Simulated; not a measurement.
# FeBi2O4Pb, PBE: a self-consistent calculation at fixed positions

Program: an electronic-structure code (development build), plane waves with its own PAW datasets. The cell is a known structure type with other elements put in, then strained and with its atoms displaced. It was generated, and needn't be a real material.

## Input

Lengths are in Å, energies in eV and positions fractional. Keys for the starting density, mixing and convergence are left out.

```yaml
crystal:
  lattice:
    - [3.768719, -0.006597, 0.01268]
    - [-0.006597, 3.696345, -0.009406]
    - [0.030937, -0.022949, 9.009837]
  atoms:
    - { symbol: Fe, position: [0.000248, 0.99017, 0.994574] }
    - { symbol: Bi, position: [0.488105, 0.492128, 0.745021] }
    - { symbol: Bi, position: [0.486, 0.505855, 0.263832] }
    - { symbol: O, position: [0.506533, 0.016392, 0.854745] }
    - { symbol: O, position: [0.976738, 0.501914, 0.854782] }
    - { symbol: O, position: [0.478223, 0.044608, 0.145733] }
    - { symbol: O, position: [0.980287, 0.510993, 0.150571] }
    - { symbol: Pb, position: [0.017535, 0.984689, 0.496804] }
kpoints:
  mp_grid: { grid: [5, 5, 2], shift: [0.5, 0.0, 0.5] }
magnetization:
  spin_polarized: false
scf:
  occupations: { method: fermi_dirac }
  lower_state_search: "off"
hamiltonian:
  pseudopotentials: { kind: paw }
  xc: pbe
basis:
  ecutwfc: 420
```

## Result

- Free energy: -43442.4355 eV per cell, -5430.3044 eV per atom (its zero depends on the PAW datasets)
- Energy extrapolated to zero smearing: -43442.3146 eV per cell
- Valence electrons: 84
- k-points at the start of the run: 25
- Spin: not polarised

Electrons near each atom are the smooth valence density's integral over a sphere (radii in Å: Fe 1.40, Bi 1.40, O 0.95, Pb 1.40). The spheres may overlap, only waves up to 11 Å⁻¹ are summed, and the values aren't ionic charges.

| Atom | Electrons |
|---|---|
| Fe 1 | 15.17 |
| Bi 2 | 13.09 |
| Bi 3 | 13.07 |
| O 4 | 5.70 |
| O 5 | 5.68 |
| O 6 | 5.67 |
| O 7 | 5.65 |
| Pb 8 | 12.01 |

Long-wave Fourier components of the smooth valence density, as its integral over the cell times exp(-iG·r), in electrons:

| h k l | d, Å | Re | Im |
|---|---|---|---|
| 0 0 1 | 9.010 | 14.9 | 0.16 |
| 0 0 2 | 4.505 | -3.44 | 2.60 |
| 1 0 0 | 3.769 | 2.52 | -1.72 |
| 0 1 0 | 3.696 | 2.38 | 0.06 |
| 1 0 1 | 3.485 | 3.89 | 1.60 |
| 1 0 -1 | 3.468 | 5.66 | 1.46 |
| 0 1 -1 | 3.426 | 4.56 | -1.40 |
| 0 1 1 | 3.414 | 5.20 | -0.57 |
| 0 0 3 | 3.003 | -9.80 | 0.92 |
| 1 0 2 | 2.900 | 32.2 | 0.45 |
| 1 0 -2 | 2.881 | 33.5 | -0.04 |
| 0 1 -2 | 2.865 | 33.8 | 1.44 |
| 0 1 2 | 2.850 | 32.3 | 1.99 |
| 1 -1 0 | 2.643 | 14.5 | -4.30 |

This state isn't known to be the ground state.
